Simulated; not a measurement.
# FeF5Rb2Na, a composed functional: a self-consistent calculation at fixed positions

Program: an electronic-structure code (development build), plane waves with its own PAW datasets. The cell is a crystal's, with a point defect. It was generated, and needn't be a real material.

## Input

Lengths are in Å, energies in eV and positions fractional. Keys for the starting density, mixing and convergence are left out.

```yaml
crystal:
  lattice:
    - [-0.182432, 4.133855, 4.296544]
    - [4.039167, -0.129968, 4.24408]
    - [4.151446, 4.19367, -0.242247]
  atoms:
    - { symbol: Fe, position: [0.977973, 0.003279, 0.982371] }
    - { symbol: F, position: [0.7702, 0.227942, 0.234347] }
    - { symbol: F, position: [0.21184, 0.779612, 0.232015] }
    - { symbol: F, position: [0.240746, 0.765327, 0.780237] }
    - { symbol: F, position: [0.776146, 0.250629, 0.751164] }
    - { symbol: F, position: [0.22911, 0.253595, 0.759821] }
    - { symbol: Rb, position: [0.234924, 0.244704, 0.242384] }
    - { symbol: Rb, position: [0.746054, 0.781813, 0.734364] }
    - { symbol: Na, position: [0.467144, 0.496728, 0.526269] }
kpoints:
  mp_grid: { grid: [4, 4, 4], shift: [0.0, 0.0, 0.0] }
magnetization:
  spin_polarized: false
scf:
  occupations: { method: cold, width: 0.2214 }
  lower_state_search: "off"
hamiltonian:
  pseudopotentials: { kind: paw }
  xc:
    exchange: { pbe: { weight: 1.0, kappa: 0.911, mu: 0.1369 } }
    correlation: lda
total_charge: 1
basis:
  ecutwfc: 420
```

## Result

- Free energy: -16547.9495 eV per cell, -1838.6611 eV per atom (its zero depends on the PAW datasets)
- Energy extrapolated to zero smearing: -16547.9310 eV per cell
- Valence electrons: 77
- k-points at the start of the run: 36
- Spin: not polarised

Electrons near each atom are the smooth valence density's integral over a sphere (radii in Å: Fe 1.40, F 0.96, Rb 1.40, Na 1.40). The spheres may overlap, only waves up to 11 Å⁻¹ are summed, and the values aren't ionic charges.

| Atom | Electrons |
|---|---|
| Fe 1 | 15.74 |
| F 2 | 6.65 |
| F 3 | 6.65 |
| F 4 | 6.68 |
| F 5 | 6.69 |
| F 6 | 6.62 |
| Rb 7 | 7.45 |
| Rb 8 | 7.44 |
| Na 9 | 8.42 |

Long-wave Fourier components of the smooth valence density, as its integral over the cell times exp(-iG·r), in electrons:

| h k l | d, Å | Re | Im |
|---|---|---|---|
| 0 0 1 | 5.078 | 8.63 | 9.33 |
| 1 0 0 | 4.991 | 11.0 | -6.30 |
| 0 1 0 | 4.909 | 9.85 | -7.31 |
| 1 1 1 | 4.714 | 8.51 | -4.35 |
| 1 1 0 | 4.380 | 27.6 | 1.95 |
| 1 0 1 | 4.225 | 14.9 | 0.27 |
| 0 1 1 | 4.179 | 15.1 | -0.55 |
| 1 0 -1 | 3.134 | 21.3 | 1.27 |
| 0 1 -1 | 3.112 | 21.2 | 0.53 |
| 1 -1 0 | 3.000 | 10.0 | 4.23 |
| 2 1 1 | 2.975 | 20.3 | 4.34 |
| 1 1 2 | 2.943 | 9.57 | 4.45 |
| 1 2 1 | 2.924 | 20.3 | 1.74 |
| 1 1 -1 | 2.704 | 5.83 | 2.77 |

This state isn't known to be the ground state.
